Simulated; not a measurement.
# Se8Nd4Mn4, r2SCAN +U: a self-consistent calculation at fixed positions

Program: an electronic-structure code (development build), plane waves with its own PAW datasets. The cell is a known structure type with other elements put in, at an estimated volume. It was generated, and needn't be a real material.

## Input

Lengths are in Å, energies in eV and positions fractional. Keys for the starting density, mixing and convergence are left out.

```yaml
crystal:
  lattice:
    - [6.697294, 0.0, 0.0]
    - [0.0, 7.425679, 0.0]
    - [-0.903455, 0.0, 7.042825]
  atoms:
    - { symbol: Se, position: [0.5803, 0.27443, 0.99971] }
    - { symbol: Se, position: [0.4197, 0.77443, 0.50029] }
    - { symbol: Se, position: [0.4197, 0.72557, 0.00029] }
    - { symbol: Se, position: [0.5803, 0.22557, 0.49971] }
    - { symbol: Se, position: [0.0974, 0.38968, 0.28011] }
    - { symbol: Se, position: [0.9026, 0.88968, 0.21989] }
    - { symbol: Se, position: [0.9026, 0.61032, 0.71989] }
    - { symbol: Se, position: [0.0974, 0.11032, 0.78011] }
    - { symbol: Nd, position: [0.30675, 0.04791, 0.19867] }
    - { symbol: Nd, position: [0.69325, 0.54791, 0.30133] }
    - { symbol: Nd, position: [0.69325, 0.95209, 0.80133] }
    - { symbol: Nd, position: [0.30675, 0.45209, 0.69867] }
    - { symbol: Mn, position: [0.074, 0.6609, 0.0508] }
    - { symbol: Mn, position: [0.926, 0.1609, 0.4492] }
    - { symbol: Mn, position: [0.926, 0.3391, 0.9492] }
    - { symbol: Mn, position: [0.074, 0.8391, 0.5508] }
kpoints:
  mp_grid: { grid: [3, 3, 3], shift: [0.0, 0.5, 0.0] }
magnetization:
  spin_polarized: false
scf:
  occupations: { method: methfessel_paxton, width: 0.0392 }
hamiltonian:
  pseudopotentials: { kind: paw }
  xc: r2scan
  hubbard:
    projectors: all-electron-ortho-atomic
    sites:
      - { species: Mn, l: d, u_eff: 3.22 }
      - { species: Nd, l: f, u_eff: 7.43 }
basis:
  ecutwfc: 500
```

## Result

- Free energy: -88806.2885 eV per cell, -5550.3930 eV per atom (its zero depends on the PAW datasets)
- Energy extrapolated to zero smearing: -88806.2888 eV per cell
- Valence electrons: 244
- k-points at the start of the run: 10
- Spin: not polarised

Electrons near each atom are the smooth valence density's integral over a sphere (radii in Å: Se 1.40, Nd 1.40, Mn 1.40). The spheres may overlap, only waves up to 11 Å⁻¹ are summed, and the values aren't ionic charges.

| Atom | Electrons |
|---|---|
| Se 1 | 15.27 |
| Se 2 | 15.27 |
| Se 3 | 15.27 |
| Se 4 | 15.27 |
| Se 5 | 15.28 |
| Se 6 | 15.28 |
| Se 7 | 15.28 |
| Se 8 | 15.28 |
| Nd 9 | 11.60 |
| Nd 10 | 11.60 |
| Nd 11 | 11.60 |
| Nd 12 | 11.60 |
| Mn 13 | 14.43 |
| Mn 14 | 14.43 |
| Mn 15 | 14.43 |
| Mn 16 | 14.43 |

Eigenvalues of the Hubbard occupation matrices (for one spin):

- Nd 9 4f: 0.00 0.00 0.01 0.01 0.01 0.79 0.99
- Nd 10 4f: 0.00 0.00 0.01 0.01 0.01 0.79 0.99
- Nd 11 4f: 0.00 0.00 0.01 0.01 0.01 0.79 0.99
- Nd 12 4f: 0.00 0.00 0.01 0.01 0.01 0.79 0.99
- Mn 13 3d: 0.08 0.13 0.81 0.92 0.96
- Mn 14 3d: 0.08 0.13 0.81 0.92 0.96
- Mn 15 3d: 0.08 0.13 0.81 0.92 0.96
- Mn 16 3d: 0.08 0.13 0.81 0.92 0.96

Long-wave Fourier components of the smooth valence density, as its integral over the cell times exp(-iG·r), in electrons:

| h k l | d, Å | Re | Im |
|---|---|---|---|
| 1 0 0 | 6.643 | 29.3 | 0.00 |
| 0 1 1 | 5.110 | -14.2 | 0.00 |
| 0 1 -1 | 5.110 | -14.2 | 0.00 |
| 1 1 0 | 4.951 | 14.5 | 0.00 |
| 1 -1 0 | 4.951 | -14.5 | 0.00 |
| 1 1 -1 | 4.244 | -7.76 | 0.00 |
| 1 -1 -1 | 4.244 | -7.76 | 0.00 |
| 1 1 1 | 3.881 | -16.2 | 0.00 |
| 1 -1 1 | 3.881 | -16.2 | 0.00 |
| 0 2 0 | 3.713 | -31.0 | 0.00 |
| 0 0 2 | 3.521 | 14.8 | 0.00 |
| 2 0 0 | 3.321 | 44.4 | 0.00 |
| 1 0 -2 | 3.289 | -17.7 | 0.00 |
| 0 2 1 | 3.284 | 16.6 | 0.00 |

This state isn't known to be the ground state.
